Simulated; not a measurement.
# ThH2, r2SCAN: a self-consistent calculation at fixed positions

Program: an electronic-structure code (development build), plane waves with its own PAW datasets. The cell is a known structure type with other elements put in, at an estimated volume. It was generated, and needn't be a real material.

## Input

Lengths are in Å, energies in eV and positions fractional. Keys for the starting density, mixing and convergence are left out.

```yaml
crystal:
  lattice:
    - [0.0, 2.785508, 2.785508]
    - [2.785508, 0.0, 2.785508]
    - [2.785508, 2.785508, 0.0]
  atoms:
    - { symbol: Th, position: [0.0, 0.0, 0.0] }
    - { symbol: H, position: [0.25, 0.25, 0.25] }
    - { symbol: H, position: [0.75, 0.75, 0.75] }
kpoints:
  mp_grid: { grid: [6, 6, 6], shift: [0.0, 0.0, 0.0] }
magnetization:
  spin_polarized: false
scf:
  occupations: { method: fermi_dirac }
  lower_state_search: "off"
hamiltonian:
  pseudopotentials: { kind: paw }
  xc: r2scan
basis:
  ecutwfc: 500
```

## Result

- Free energy: -13278.0964 eV per cell, -4426.0321 eV per atom (its zero depends on the PAW datasets)
- Energy extrapolated to zero smearing: -13278.0692 eV per cell
- Valence electrons: 14
- k-points at the start of the run: 16
- Spin: not polarised

Electrons near each atom are the smooth valence density's integral over a sphere (radii in Å: Th 1.40, H 0.66). The spheres may overlap, only waves up to 11 Å⁻¹ are summed, and the values aren't ionic charges.

| Atom | Electrons |
|---|---|
| Th 1 | 8.46 |
| H 2 | 0.70 |
| H 3 | 0.70 |

Long-wave Fourier components of the smooth valence density, as its integral over the cell times exp(-iG·r), in electrons:

| h k l | d, Å | Re | Im |
|---|---|---|---|
| 0 1 0 | 3.216 | 4.21 | 0.00 |
| 1 0 0 | 3.216 | 4.21 | 0.00 |
| 1 1 1 | 3.216 | 4.21 | 0.00 |
| 0 0 1 | 3.216 | 4.21 | 0.00 |
| 0 1 1 | 2.785 | 1.90 | 0.00 |
| 1 0 1 | 2.785 | 1.90 | 0.00 |
| 1 1 0 | 2.785 | 1.90 | 0.00 |
| 1 2 1 | 1.970 | 1.95 | 0.00 |
| 1 -1 0 | 1.970 | 1.95 | 0.00 |
| 2 1 1 | 1.970 | 1.95 | 0.00 |
| 0 1 -1 | 1.970 | 1.95 | 0.00 |
| 1 0 -1 | 1.970 | 1.95 | 0.00 |
| 1 1 2 | 1.970 | 1.95 | 0.00 |
| 0 2 1 | 1.680 | 0.21 | 0.00 |

This state isn't known to be the ground state.
